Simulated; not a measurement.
# Cu2Al2Br8, PBE: a self-consistent calculation at fixed positions

Program: an electronic-structure code (development build), plane waves with its own PAW datasets. The cell matches entry 4322712 of the Crystallography Open Database, at 0.989 times its volume per atom.

## Input

Lengths are in Å, energies in eV and positions fractional. Keys for the starting density, mixing and convergence are left out.

```yaml
crystal:
  lattice:
    - [5.710338, 0.0, 0.0]
    - [0.0, 5.710338, 0.0]
    - [0.0, 0.0, 10.564339]
  atoms:
    - { symbol: Cu, position: [0.5, 0.5, 0.5] }
    - { symbol: Cu, position: [0.5, 0.5, 0.0] }
    - { symbol: Al, position: [0.5, 0.0, 0.25] }
    - { symbol: Al, position: [0.0, 0.5, 0.75] }
    - { symbol: Br, position: [0.74091, 0.22883, 0.37257] }
    - { symbol: Br, position: [0.22883, 0.25909, 0.62743] }
    - { symbol: Br, position: [0.25909, 0.77117, 0.37257] }
    - { symbol: Br, position: [0.77117, 0.74091, 0.62743] }
    - { symbol: Br, position: [0.74091, 0.77117, 0.12743] }
    - { symbol: Br, position: [0.22883, 0.74091, 0.87257] }
    - { symbol: Br, position: [0.25909, 0.22883, 0.12743] }
    - { symbol: Br, position: [0.77117, 0.25909, 0.87257] }
kpoints:
  mp_grid: { grid: [3, 3, 2], shift: [0.5, 0.5, 0.0] }
magnetization:
  spin_polarized: false
scf:
  occupations: { method: fermi_dirac }
  lower_state_search: "off"
hamiltonian:
  pseudopotentials: { kind: paw }
  xc: pbe
basis:
  ecutwfc: 420
```

## Result

- Free energy: -36600.9024 eV per cell, -3050.0752 eV per atom (its zero depends on the PAW datasets)
- Energy extrapolated to zero smearing: -36600.9024 eV per cell
- Valence electrons: 100
- k-points at the start of the run: 6
- Spin: not polarised

Electrons near each atom are the smooth valence density's integral over a sphere (radii in Å: Cu 1.40, Al 1.40, Br 1.40). The spheres may overlap, only waves up to 11 Å⁻¹ are summed, and the values aren't ionic charges.

| Atom | Electrons |
|---|---|
| Cu 1 | 18.43 |
| Cu 2 | 18.43 |
| Al 3 | 2.52 |
| Al 4 | 2.52 |
| Br 5 | 6.17 |
| Br 6 | 6.17 |
| Br 7 | 6.17 |
| Br 8 | 6.17 |
| Br 9 | 6.17 |
| Br 10 | 6.17 |
| Br 11 | 6.17 |
| Br 12 | 6.17 |

Long-wave Fourier components of the smooth valence density, as its integral over the cell times exp(-iG·r), in electrons:

| h k l | d, Å | Re | Im |
|---|---|---|---|
| 0 1 0 | 5.710 | -33.2 | 0.00 |
| 1 0 0 | 5.710 | -33.2 | 0.00 |
| 0 0 2 | 5.282 | 29.8 | 0.00 |
| 0 1 1 | 5.023 | 0.00 | -5.79 |
| 0 1 -1 | 5.023 | 0.00 | 5.79 |
| 1 0 1 | 5.023 | 0.00 | 5.79 |
| 1 0 -1 | 5.023 | 0.00 | -5.79 |
| 1 1 0 | 4.038 | 30.1 | 0.00 |
| 1 -1 0 | 4.038 | 30.1 | 0.00 |
| 0 1 2 | 3.878 | -31.9 | 0.00 |
| 0 1 -2 | 3.878 | -31.9 | 0.00 |
| 1 0 2 | 3.878 | -31.9 | 0.00 |
| 1 0 -2 | 3.878 | -31.9 | 0.00 |
| 1 1 2 | 3.208 | 31.2 | 25.4 |

This state isn't known to be the ground state.
